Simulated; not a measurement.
# Sr4Fe4O8, PBE +U: a self-consistent calculation at fixed positions

Program: an electronic-structure code (development build), plane waves with its own PAW datasets. The cell is strained, with displaced atoms. It was generated, and needn't be a real material.

## Input

Lengths are in Å, energies in eV and positions fractional. Keys for the starting density, mixing and convergence are left out.

```yaml
crystal:
  lattice:
    - [7.915703, -0.160527, -0.015931]
    - [-0.080264, 3.740026, 8.7e-05]
    - [-0.01387, 0.000152, 7.036274]
  atoms:
    - { symbol: Sr, position: [0.262175, 0.527631, 0.251827] }
    - { symbol: Sr, position: [0.247518, 0.513344, 0.757895] }
    - { symbol: Sr, position: [0.751053, 0.500716, 0.236902] }
    - { symbol: Sr, position: [0.755837, 0.498235, 0.738562] }
    - { symbol: Fe, position: [0.001873, 0.022584, 0.00538], spin: 4.0 }
    - { symbol: Fe, position: [7.6e-05, 0.998109, 0.501634], spin: 4.0 }
    - { symbol: Fe, position: [0.48679, 0.006442, 0.993774], spin: 4.0 }
    - { symbol: Fe, position: [0.506944, 0.009154, 0.496543], spin: 4.0 }
    - { symbol: O, position: [0.252094, 0.995126, 0.00224] }
    - { symbol: O, position: [0.251826, 0.97269, 0.483847] }
    - { symbol: O, position: [0.760654, 0.020268, 0.987293] }
    - { symbol: O, position: [0.757191, 0.017138, 0.505198] }
    - { symbol: O, position: [0.997029, 0.473859, 0.989799] }
    - { symbol: O, position: [0.005029, 0.481778, 0.493735] }
    - { symbol: O, position: [0.491453, 0.516086, 0.002292] }
    - { symbol: O, position: [0.518133, 0.485092, 0.504528] }
kpoints:
  mp_grid: { grid: [3, 5, 3], shift: [0.0, 0.5, 0.0] }
magnetization:
  spin_polarized: true
scf:
  occupations: { method: fermi_dirac }
  lower_state_search: full
hamiltonian:
  pseudopotentials: { kind: paw }
  xc: pbe
  hubbard:
    projectors: all-electron-ortho-atomic
    sites: [{ species: Fe, l: d, u_eff: 4.1 }]
basis:
  ecutwfc: 420
```

## Result

- Free energy: -36640.3409 eV per cell, -2290.0213 eV per atom (its zero depends on the PAW datasets)
- Energy extrapolated to zero smearing: -36640.3237 eV per cell
- Valence electrons: 152
- k-points at the start of the run: 23
- Spin: collinear
- Total spin moment of the cell: about 0.0 μB

Electrons near each atom are the smooth valence density's integral over a sphere (radii in Å: Sr 1.40, Fe 1.40, O 0.95). The spheres may overlap, only waves up to 11 Å⁻¹ are summed, and the values aren't ionic charges. The spin moments are the program's own, from other spheres that don't overlap.

| Atom | Electrons | Spin moment, μB |
|---|---|---|
| Sr 1 | 8.22 | 0.00 |
| Sr 2 | 8.17 | 0.00 |
| Sr 3 | 8.15 | 0.00 |
| Sr 4 | 8.21 | 0.00 |
| Fe 5 | 16.54 | 2.92 |
| Fe 6 | 16.27 | -3.10 |
| Fe 7 | 16.26 | -3.13 |
| Fe 8 | 16.22 | 3.08 |
| O 9 | 5.78 | -0.04 |
| O 10 | 5.73 | 0.01 |
| O 11 | 5.72 | 0.02 |
| O 12 | 5.75 | 0.00 |
| O 13 | 5.83 | 0.12 |
| O 14 | 5.78 | -0.12 |
| O 15 | 5.79 | -0.12 |
| O 16 | 5.79 | 0.12 |

Long-wave Fourier components of the smooth valence density, as its integral over the cell times exp(-iG·r), in electrons:

| h k l | d, Å | Re | Im |
|---|---|---|---|
| 1 0 0 | 7.910 | 0.48 | -0.47 |
| 0 0 1 | 7.036 | 0.37 | 0.12 |
| 1 0 -1 | 5.268 | 1.40 | -3.26 |
| 1 0 1 | 5.247 | -1.20 | -2.36 |
| 2 0 0 | 3.955 | 26.3 | 2.66 |
| 0 1 0 | 3.738 | 26.7 | -2.97 |
| 0 0 2 | 3.518 | 66.2 | 1.32 |
| 2 0 -1 | 3.454 | -0.82 | 5.03 |
| 2 0 1 | 3.442 | 0.25 | 5.18 |
| 1 -1 0 | 3.435 | -3.12 | 1.00 |
| 1 1 0 | 3.326 | 4.01 | -2.88 |
| 0 1 -1 | 3.301 | -0.94 | -1.33 |
| 0 1 1 | 3.301 | 0.42 | -1.99 |
| 1 0 -2 | 3.219 | -2.08 | 0.77 |

This state isn't known to be the ground state.
